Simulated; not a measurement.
# OsZnBa2O6, PBE: a self-consistent calculation at fixed positions

Program: an electronic-structure code (development build), plane waves with its own PAW datasets. The cell is a known structure type with other elements put in, at an estimated volume. It was generated, and needn't be a real material.

## Input

Lengths are in Å, energies in eV and positions fractional. Keys for the starting density, mixing and convergence are left out.

```yaml
crystal:
  lattice:
    - [0.0, 4.01475603, 4.01475603]
    - [4.01475603, 0.0, 4.01475603]
    - [4.01475603, 4.01475603, 0.0]
  atoms:
    - { symbol: Os, position: [0.0, 0.0, 0.0], spin: 2.0 }
    - { symbol: Zn, position: [0.5, 0.5, 0.5] }
    - { symbol: Ba, position: [0.25, 0.25, 0.25] }
    - { symbol: Ba, position: [0.75, 0.75, 0.75] }
    - { symbol: O, position: [0.764026006, 0.235973994, 0.235973994] }
    - { symbol: O, position: [0.235973994, 0.764026006, 0.764026006] }
    - { symbol: O, position: [0.235973994, 0.764026006, 0.235973994] }
    - { symbol: O, position: [0.764026006, 0.235973994, 0.764026006] }
    - { symbol: O, position: [0.235973994, 0.235973994, 0.764026006] }
    - { symbol: O, position: [0.764026006, 0.764026006, 0.235973994] }
kpoints:
  mp_grid: { grid: [4, 4, 4], shift: [0.0, 0.0, 0.0] }
magnetization:
  spin_polarized: true
scf:
  occupations: { method: fermi_dirac, width: 0.0401 }
hamiltonian:
  pseudopotentials: { kind: paw }
  xc: pbe
basis:
  ecutwfc: 420
```

## Result

- Free energy: -30011.2748 eV per cell, -3001.1275 eV per atom (its zero depends on the PAW datasets)
- Energy extrapolated to zero smearing: -30011.2598 eV per cell
- Valence electrons: 84
- k-points at the start of the run: 8
- Spin: collinear
- Total spin moment of the cell: about 2.0 μB

Electrons near each atom are the smooth valence density's integral over a sphere (radii in Å: Os 1.40, Zn 1.40, Ba 1.40, O 0.95). The spheres may overlap, only waves up to 11 Å⁻¹ are summed, and the values aren't ionic charges. The spin moments are the program's own, from other spheres that don't overlap.

| Atom | Electrons | Spin moment, μB |
|---|---|---|
| Os 1 | 16.09 | 0.78 |
| Zn 2 | 11.43 | 0.01 |
| Ba 3 | 7.40 | 0.02 |
| Ba 4 | 7.40 | 0.02 |
| O 5 | 5.75 | 0.08 |
| O 6 | 5.75 | 0.08 |
| O 7 | 5.75 | 0.08 |
| O 8 | 5.75 | 0.08 |
| O 9 | 5.75 | 0.08 |
| O 10 | 5.75 | 0.08 |

Long-wave Fourier components of the smooth valence density, as its integral over the cell times exp(-iG·r), in electrons:

| h k l | d, Å | Re | Im |
|---|---|---|---|
| 0 0 1 | 4.636 | 4.90 | 0.00 |
| 0 1 0 | 4.636 | 4.90 | 0.00 |
| 1 0 0 | 4.636 | 4.90 | 0.00 |
| 1 1 1 | 4.636 | 4.90 | 0.00 |
| 0 1 1 | 4.015 | 20.6 | 0.00 |
| 1 0 1 | 4.015 | 20.6 | 0.00 |
| 1 1 0 | 4.015 | 20.6 | 0.00 |
| 0 1 -1 | 2.839 | 14.2 | 0.00 |
| 1 0 -1 | 2.839 | 14.2 | 0.00 |
| 1 1 2 | 2.839 | 14.2 | 0.00 |
| 1 2 1 | 2.839 | 14.2 | 0.00 |
| 1 -1 0 | 2.839 | 14.2 | 0.00 |
| 2 1 1 | 2.839 | 14.2 | 0.00 |
| 0 1 2 | 2.421 | -1.18 | 0.00 |

This state isn't known to be the ground state.
